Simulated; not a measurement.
# BaCoO3, PBE0: a self-consistent calculation at fixed positions

Program: an electronic-structure code (development build), plane waves with its own PAW datasets. The cell is a known structure type with other elements put in, at an estimated volume. It was generated, and needn't be a real material.

## Input

Lengths are in Å, energies in eV and positions fractional. Keys for the starting density, mixing and convergence are left out.

```yaml
crystal:
  lattice:
    - [-3.87899865, 0.0, 0.0]
    - [0.0, -2.76220813, 2.77072689]
    - [0.0, 2.76220813, 2.77072689]
  atoms:
    - { symbol: Ba, position: [0.0, 0.0, 0.0] }
    - { symbol: Co, position: [0.5, 0.5079, 0.5079], spin: 3.0 }
    - { symbol: O, position: [0.0, 0.4921, 0.4921] }
    - { symbol: O, position: [0.5, 0.99371, 0.50251] }
    - { symbol: O, position: [0.5, 0.50251, 0.99371] }
kpoints:
  mp_grid: { grid: [5, 5, 5], shift: [0, 0, 0] }
magnetization:
  spin_polarized: true
scf:
  occupations: { method: fermi_dirac }
hamiltonian:
  pseudopotentials: { kind: paw }
  xc: pbe0
basis:
  ecutwfc: 420
```

## Result

- Free energy: -12779.8835 eV per cell, -2555.9767 eV per atom (its zero depends on the PAW datasets)
- Energy extrapolated to zero smearing: -12779.8814 eV per cell
- Valence electrons: 45
- k-points at the start of the run: 27
- Spin: collinear
- Total spin moment of the cell: about 3.0 μB

Electrons near each atom are the smooth valence density's integral over a sphere (radii in Å: Ba 1.40, Co 1.39, O 0.95). The spheres may overlap, only waves up to 11 Å⁻¹ are summed, and the values aren't ionic charges. The spin moments are the program's own, from other spheres that don't overlap.

| Atom | Electrons | Spin moment, μB |
|---|---|---|
| Ba 1 | 7.46 | 0.01 |
| Co 2 | 17.24 | 2.65 |
| O 3 | 5.67 | -0.07 |
| O 4 | 5.68 | 0.12 |
| O 5 | 5.68 | 0.12 |

Long-wave Fourier components of the smooth valence density, as the integral over the cell of the density times exp(-iG·r), in electrons:

| h k l | d, Å | Re | Im |
|---|---|---|---|
| 0 0 1 | 3.912 | -13.6 | 0.72 |
| 0 1 0 | 3.912 | -13.6 | 0.72 |
| 1 0 0 | 3.879 | -13.6 | 0.00 |
| 0 1 1 | 2.771 | 10.2 | -0.97 |
| 0 1 -1 | 2.762 | 10.4 | 0.00 |
| 1 0 1 | 2.755 | 10.3 | -1.04 |
| 1 0 -1 | 2.755 | 10.3 | 1.04 |
| 1 1 0 | 2.755 | 10.3 | -1.04 |
| 1 -1 0 | 2.755 | 10.3 | 1.04 |
| 1 1 1 | 2.255 | 1.89 | 1.57 |
| 1 -1 -1 | 2.255 | 1.89 | -1.57 |
| 1 1 -1 | 2.250 | 1.77 | 0.00 |
| 1 -1 1 | 2.250 | 1.77 | 0.00 |
| 0 0 2 | 1.956 | 18.8 | -0.49 |

This state isn't known to be the ground state. A hybrid can settle in a wrong state on a partly filled d or f shell, so these values are doubtful.
